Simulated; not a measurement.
# Co3S2Sn2, PBE +U: a self-consistent calculation at fixed positions

Program: an electronic-structure code (development build), plane waves with its own PAW datasets. The cell is strained, with displaced atoms. It was generated, and needn't be a real material.

## Input

Lengths are in Å, energies in eV and positions fractional. Keys for the starting density, mixing and convergence are left out.

```yaml
crystal:
  lattice:
    - [2.678165, 4.527033, 0.069939]
    - [-2.686857, 4.532051, -0.057143]
    - [0.106694, -3.013657, 4.391489]
  atoms:
    - { symbol: Co, position: [0.979, 0.010798, 0.499376] }
    - { symbol: Co, position: [0.502052, 0.998111, 0.501052] }
    - { symbol: Co, position: [0.00748, 0.489761, 0.488186] }
    - { symbol: S, position: [0.288589, 0.283935, 0.864425] }
    - { symbol: S, position: [0.71912, 0.713752, 0.15337] }
    - { symbol: Sn, position: [0.507582, 0.498457, 0.5044] }
    - { symbol: Sn, position: [0.999546, 0.993059, 0.997686] }
kpoints:
  mp_grid: { grid: [4, 4, 4], shift: [0.0, 0.0, 0.0] }
magnetization:
  spin_polarized: true
  magnetic_field: -122.92
scf:
  occupations: { method: fermi_dirac }
hamiltonian:
  pseudopotentials: { kind: paw }
  xc: pbe
  hubbard:
    projectors: all-electron-ortho-atomic
    sites: [{ species: Co, l: d, u_eff: 1.18 }]
basis:
  ecutwfc: 420
```

## Result

- Free energy: -29230.6219 eV per cell, -4175.8031 eV per atom (its zero depends on the PAW datasets)
- Energy extrapolated to zero smearing: -29230.5728 eV per cell
- Valence electrons: 91
- k-points at the start of the run: 36
- Spin: collinear
- Total spin moment of the cell: about -1.0 μB

Electrons near each atom are the smooth valence density's integral over a sphere (radii in Å: Co 1.39, S 1.32, Sn 1.40). The spheres may overlap, only waves up to 11 Å⁻¹ are summed, and the values aren't ionic charges. The spin moments are the program's own, from other spheres that don't overlap.

| Atom | Electrons | Spin moment, μB |
|---|---|---|
| Co 1 | 17.25 | -0.31 |
| Co 2 | 17.27 | -0.30 |
| Co 3 | 17.15 | -0.53 |
| S 4 | 5.52 | 0.00 |
| S 5 | 5.70 | 0.00 |
| Sn 6 | 12.33 | 0.01 |
| Sn 7 | 12.26 | 0.01 |

Long-wave Fourier components of the smooth valence density, as its integral over the cell times exp(-iG·r), in electrons:

| h k l | d, Å | Re | Im |
|---|---|---|---|
| 1 0 0 | 4.409 | 12.8 | 2.01 |
| 0 0 1 | 4.392 | -39.0 | -0.89 |
| 0 1 0 | 4.305 | 12.8 | -1.43 |
| 1 1 -1 | 4.280 | 12.8 | -1.26 |
| 0 1 -1 | 3.853 | -1.04 | 0.84 |
| 1 1 0 | 3.737 | -1.12 | 0.86 |
| 1 0 -1 | 3.704 | -0.83 | -0.69 |
| 1 0 1 | 2.735 | 5.73 | -2.89 |
| 1 -1 0 | 2.680 | 6.67 | 3.15 |
| 1 1 -2 | 2.660 | 5.34 | 2.59 |
| 1 2 -1 | 2.633 | 6.55 | 0.94 |
| 0 1 1 | 2.633 | 5.03 | 2.47 |
| 2 1 -1 | 2.629 | 6.69 | -3.50 |
| 1 -1 1 | 2.338 | 13.0 | -2.73 |

This state isn't known to be the ground state.
